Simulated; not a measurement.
# Re2Ga2Si2, PBE: a self-consistent calculation at fixed positions

Program: an electronic-structure code (development build), plane waves with its own PAW datasets. The cell is strained, with displaced atoms. It was generated, and needn't be a real material.

## Input

Lengths are in Å, energies in eV and positions fractional. Keys for the starting density, mixing and convergence are left out.

```yaml
crystal:
  lattice:
    - [3.19081, -0.033296, 0.104286]
    - [-0.033296, 3.202978, 0.021552]
    - [0.262951, 0.054343, 7.848957]
  atoms:
    - { symbol: Re, position: [0.7353, 0.773096, 0.749113] }
    - { symbol: Re, position: [0.326404, 0.257896, 0.234385] }
    - { symbol: Ga, position: [0.343804, 0.333563, 0.918081] }
    - { symbol: Ga, position: [0.67844, 0.686205, 0.085491] }
    - { symbol: Si, position: [0.744836, 0.764901, 0.410066] }
    - { symbol: Si, position: [0.189339, 0.30517, 0.576061] }
kpoints:
  mp_grid: { grid: [6, 6, 3], shift: [0.5, 0.5, 0.5] }
magnetization:
  spin_polarized: false
scf:
  occupations: { method: fermi_dirac }
  lower_state_search: "off"
hamiltonian:
  pseudopotentials: { kind: paw }
  xc: pbe
basis:
  ecutwfc: 420
```

## Result

- Free energy: -30570.1340 eV per cell, -5095.0223 eV per atom (its zero depends on the PAW datasets)
- Energy extrapolated to zero smearing: -30570.1293 eV per cell
- Valence electrons: 64
- k-points at the start of the run: 54
- Spin: not polarised

Electrons near each atom are the smooth valence density's integral over a sphere (radii in Å: Re 1.40, Ga 1.40, Si 1.40). The spheres may overlap, only waves up to 11 Å⁻¹ are summed, and the values aren't ionic charges.

| Atom | Electrons |
|---|---|
| Re 1 | 14.02 |
| Re 2 | 14.27 |
| Ga 3 | 13.16 |
| Ga 4 | 13.54 |
| Si 5 | 3.80 |
| Si 6 | 3.78 |

Long-wave Fourier components of the smooth valence density, as its integral over the cell times exp(-iG·r), in electrons:

| h k l | d, Å | Re | Im |
|---|---|---|---|
| 0 0 1 | 7.836 | 16.6 | -0.41 |
| 0 0 2 | 3.918 | -8.52 | -2.23 |
| 0 1 0 | 3.202 | -7.95 | 0.49 |
| 1 0 0 | 3.185 | -13.9 | 1.72 |
| 1 0 1 | 3.021 | -15.3 | 2.55 |
| 0 1 1 | 2.980 | -14.1 | 0.41 |
| 0 1 -1 | 2.949 | 0.31 | -1.46 |
| 1 0 -1 | 2.885 | -2.11 | -3.03 |
| 0 0 3 | 2.612 | -1.97 | -0.28 |
| 1 0 2 | 2.556 | 10.1 | -1.28 |
| 0 1 2 | 2.497 | 6.19 | -0.62 |
| 0 1 -2 | 2.462 | -14.7 | 0.29 |
| 1 0 -2 | 2.395 | -10.6 | -0.47 |
| 1 -1 0 | 2.283 | 26.6 | -0.94 |

This state isn't known to be the ground state.
